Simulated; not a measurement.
# Cs2MoCl6Pt, PBE: a self-consistent calculation at fixed positions

Program: an electronic-structure code (development build), plane waves with its own PAW datasets. The cell is a known structure type with other elements put in, at an estimated volume. It was generated, and needn't be a real material.

## Input

Lengths are in Å, energies in eV and positions fractional. Keys for the starting density, mixing and convergence are left out.

```yaml
crystal:
  lattice:
    - [0.0, 5.121922, 5.121922]
    - [5.121922, 0.0, 5.121922]
    - [5.121922, 5.121922, 0.0]
  atoms:
    - { symbol: Cs, position: [0.75, 0.75, 0.75] }
    - { symbol: Cs, position: [0.25, 0.25, 0.25] }
    - { symbol: Mo, position: [0.5, 0.5, 0.5] }
    - { symbol: Cl, position: [0.26496, 0.73504, 0.73504] }
    - { symbol: Cl, position: [0.73504, 0.26496, 0.73504] }
    - { symbol: Cl, position: [0.73504, 0.26496, 0.26496] }
    - { symbol: Cl, position: [0.26496, 0.73504, 0.26496] }
    - { symbol: Cl, position: [0.73504, 0.73504, 0.26496] }
    - { symbol: Cl, position: [0.26496, 0.26496, 0.73504] }
    - { symbol: Pt, position: [0.0, 0.0, 0.0] }
kpoints:
  mp_grid: { grid: [3, 3, 3], shift: [0.0, 0.0, 0.0] }
magnetization:
  spin_polarized: false
scf:
  occupations: { method: methfessel_paxton, width: 0.0133 }
  lower_state_search: "off"
hamiltonian:
  pseudopotentials: { kind: paw }
  xc: pbe
basis:
  ecutwfc: 420
```

## Result

- Free energy: -35306.4996 eV per cell, -3530.6500 eV per atom (its zero depends on the PAW datasets)
- Energy extrapolated to zero smearing: -35306.4990 eV per cell
- Valence electrons: 92
- k-points at the start of the run: 4
- Spin: not polarised

Electrons near each atom are the smooth valence density's integral over a sphere (radii in Å: Cs 1.40, Mo 1.40, Cl 1.28, Pt 1.40). The spheres may overlap, only waves up to 11 Å⁻¹ are summed, and the values aren't ionic charges.

| Atom | Electrons |
|---|---|
| Cs 1 | 6.69 |
| Cs 2 | 6.69 |
| Mo 3 | 12.60 |
| Cl 4 | 6.26 |
| Cl 5 | 6.26 |
| Cl 6 | 6.26 |
| Cl 7 | 6.26 |
| Cl 8 | 6.26 |
| Cl 9 | 6.26 |
| Pt 10 | 16.68 |

Long-wave Fourier components of the smooth valence density, as its integral over the cell times exp(-iG·r), in electrons:

| h k l | d, Å | Re | Im |
|---|---|---|---|
| 0 0 1 | 5.914 | 0.69 | 0.00 |
| 0 1 0 | 5.914 | 0.69 | 0.00 |
| 1 0 0 | 5.914 | 0.69 | 0.00 |
| 1 1 1 | 5.914 | 0.69 | 0.00 |
| 0 1 1 | 5.122 | 25.5 | 0.00 |
| 1 0 1 | 5.122 | 25.5 | 0.00 |
| 1 1 0 | 5.122 | 25.5 | 0.00 |
| 0 1 -1 | 3.622 | 21.3 | 0.00 |
| 1 0 -1 | 3.622 | 21.3 | 0.00 |
| 1 1 2 | 3.622 | 21.3 | 0.00 |
| 1 2 1 | 3.622 | 21.3 | 0.00 |
| 1 -1 0 | 3.622 | 21.3 | 0.00 |
| 2 1 1 | 3.622 | 21.3 | 0.00 |
| 0 1 2 | 3.089 | 4.03 | 0.00 |

This state isn't known to be the ground state.
